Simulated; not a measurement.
# Sr2MnO4, PBE +U: a self-consistent calculation at fixed positions

Program: an electronic-structure code (development build), plane waves with its own PAW datasets. The cell is strained, with displaced atoms. It was generated, and needn't be a real material.

## Input

Lengths are in Å, energies in eV and positions fractional. Keys for the starting density, mixing and convergence are left out.

```yaml
crystal:
  lattice:
    - [-0.011565, 3.706404, 1.7e-05]
    - [3.714299, -0.011565, -0.033408]
    - [1.906486, 1.847391, -6.136136]
  atoms:
    - { symbol: Sr, position: [0.355978, 0.346267, 0.271623] }
    - { symbol: Sr, position: [0.638181, 0.67405, 0.692881] }
    - { symbol: Mn, position: [0.005126, 0.984613, 0.993772] }
    - { symbol: O, position: [0.462572, 0.994486, 0.014743] }
    - { symbol: O, position: [0.984609, 0.490143, 0.000754] }
    - { symbol: O, position: [0.151805, 0.150246, 0.679153] }
    - { symbol: O, position: [0.820817, 0.857514, 0.328693] }
kpoints:
  mp_grid: { grid: [5, 5, 3], shift: [0.5, 0.5, 0.5] }
magnetization:
  spin_polarized: true
scf:
  occupations: { method: fermi_dirac }
hamiltonian:
  pseudopotentials: { kind: paw }
  xc: pbe
  hubbard:
    projectors: all-electron-ortho-atomic
    sites:
      - { species: Mn, l: d, u_eff: 6.07 }
      - { species: O, l: p, u_eff: 4.4 }
basis:
  ecutwfc: 420
```

## Result

- Free energy: -13254.1452 eV per cell, -1893.4493 eV per atom (its zero depends on the PAW datasets)
- Energy extrapolated to zero smearing: -13254.1447 eV per cell
- Valence electrons: 59
- k-points at the start of the run: 38
- Spin: collinear
- Total spin moment of the cell: about 3.0 μB

Electrons near each atom are the smooth valence density's integral over a sphere (radii in Å: Sr 1.40, Mn 1.40, O 0.95). The spheres may overlap, only waves up to 11 Å⁻¹ are summed, and the values aren't ionic charges. The spin moments are the program's own, from other spheres that don't overlap.

| Atom | Electrons | Spin moment, μB |
|---|---|---|
| Sr 1 | 8.25 | 0.00 |
| Sr 2 | 8.22 | 0.00 |
| Mn 3 | 15.95 | 2.82 |
| O 4 | 5.89 | -0.08 |
| O 5 | 5.87 | -0.09 |
| O 6 | 5.73 | -0.12 |
| O 7 | 5.73 | -0.13 |

Long-wave Fourier components of the smooth valence density, as its integral over the cell times exp(-iG·r), in electrons:

| h k l | d, Å | Re | Im |
|---|---|---|---|
| 0 0 1 | 6.119 | 15.6 | -0.38 |
| 0 1 1 | 3.572 | 7.37 | 0.32 |
| 1 0 1 | 3.547 | 9.83 | -0.72 |
| 1 0 0 | 3.547 | 9.11 | -0.74 |
| 0 1 0 | 3.536 | 11.3 | 1.16 |
| 0 0 2 | 3.059 | 5.52 | -1.66 |
| 0 1 2 | 2.771 | 7.91 | 2.61 |
| 1 0 2 | 2.743 | 8.41 | 2.13 |
| 1 0 -1 | 2.743 | 8.68 | -3.31 |
| 0 1 -1 | 2.722 | 8.78 | -0.58 |
| 1 -1 0 | 2.632 | 17.0 | -0.64 |
| 1 1 1 | 2.615 | 17.1 | 0.40 |
| 1 -1 -1 | 2.429 | -3.98 | -3.33 |
| 1 1 2 | 2.416 | -4.10 | 0.10 |

This state isn't known to be the ground state.
